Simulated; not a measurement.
# Y2Ge2K2S8, a composed functional: a self-consistent calculation at fixed positions

Program: an electronic-structure code (development build), plane waves with its own PAW datasets. The cell is disordered. It was generated, and needn't be a real material.

## Input

Lengths are in Å, energies in eV and positions fractional. Keys for the starting density, mixing and convergence are left out.

```yaml
crystal:
  lattice:
    - [6.313466, 0.03736, 0.78407]
    - [0.318695, 7.6354, -0.754695]
    - [0.371972, -0.736182, 8.31278]
  atoms:
    - { symbol: "Y", position: [0.7503, 0.14954, 0.46956] }
    - { symbol: "Y", position: [0.405971, 0.534395, 0.451333] }
    - { symbol: Ge, position: [0.267417, 0.127492, 0.34965] }
    - { symbol: Ge, position: [0.95679, 0.871757, 0.127778] }
    - { symbol: K, position: [0.266736, 0.982867, 0.710899] }
    - { symbol: K, position: [0.427022, 0.393396, 0.988086] }
    - { symbol: S, position: [0.914091, 0.18728, 0.042733] }
    - { symbol: S, position: [0.868598, 0.533389, 0.071669] }
    - { symbol: S, position: [0.824213, 0.742116, 0.406088] }
    - { symbol: S, position: [0.880122, 0.538434, 0.601817] }
    - { symbol: S, position: [0.023648, 0.404029, 0.28653] }
    - { symbol: S, position: [0.663393, 0.94247, 0.916849] }
    - { symbol: S, position: [0.952057, 0.3275, 0.785092] }
    - { symbol: S, position: [0.115341, 0.631758, 0.834088] }
kpoints:
  mp_grid: { grid: [3, 3, 3], shift: [0.5, 0.0, 0.0] }
magnetization:
  spin_polarized: false
scf:
  occupations: { method: fermi_dirac }
  lower_state_search: "off"
hamiltonian:
  pseudopotentials: { kind: paw }
  xc: { exchange: { rpw86: 0.75, slater: 0.25 }, correlation: pbe }
basis:
  ecutwfc: 420
```

## Result

- Free energy: -26535.0867 eV per cell, -1895.3633 eV per atom (its zero depends on the PAW datasets)
- Energy extrapolated to zero smearing: -26534.9226 eV per cell
- Valence electrons: 116
- k-points at the start of the run: 14
- Spin: not polarised

Electrons near each atom are the smooth valence density's integral over a sphere (radii in Å: Y 1.40, Ge 1.40, K 1.40, S 1.32). The spheres may overlap, only waves up to 11 Å⁻¹ are summed, and the values aren't ionic charges.

| Atom | Electrons |
|---|---|
| Y 1 | 8.66 |
| Y 2 | 8.62 |
| Ge 3 | 12.56 |
| Ge 4 | 12.52 |
| K 5 | 7.83 |
| K 6 | 7.81 |
| S 7 | 5.10 |
| S 8 | 5.15 |
| S 9 | 5.15 |
| S 10 | 5.09 |
| S 11 | 5.15 |
| S 12 | 4.97 |
| S 13 | 5.13 |
| S 14 | 5.11 |

Long-wave Fourier components of the smooth valence density, as the integral over the cell of the density times exp(-iG·r), in electrons:

| h k l | d, Å | Re | Im |
|---|---|---|---|
| 0 0 1 | 8.084 | -2.31 | -12.5 |
| 0 1 0 | 7.532 | 2.30 | -8.70 |
| 1 0 0 | 6.259 | 20.2 | -0.25 |
| 0 1 -1 | 6.129 | 3.98 | 11.5 |
| 1 0 1 | 5.433 | 11.8 | -0.40 |
| 0 1 1 | 5.048 | -2.73 | 1.33 |
| 1 1 0 | 4.982 | -3.76 | 5.34 |
| 1 -1 0 | 4.662 | 9.47 | -8.46 |
| 1 0 -1 | 4.575 | 9.17 | 11.9 |
| 1 -1 1 | 4.561 | -0.41 | -19.9 |
| 1 1 1 | 4.266 | 10.4 | 13.7 |
| 1 1 -1 | 4.217 | -3.00 | 8.91 |
| 0 0 2 | 4.042 | 10.2 | 9.04 |
| 0 1 -2 | 3.886 | -21.8 | -0.74 |

This state isn't known to be the ground state.
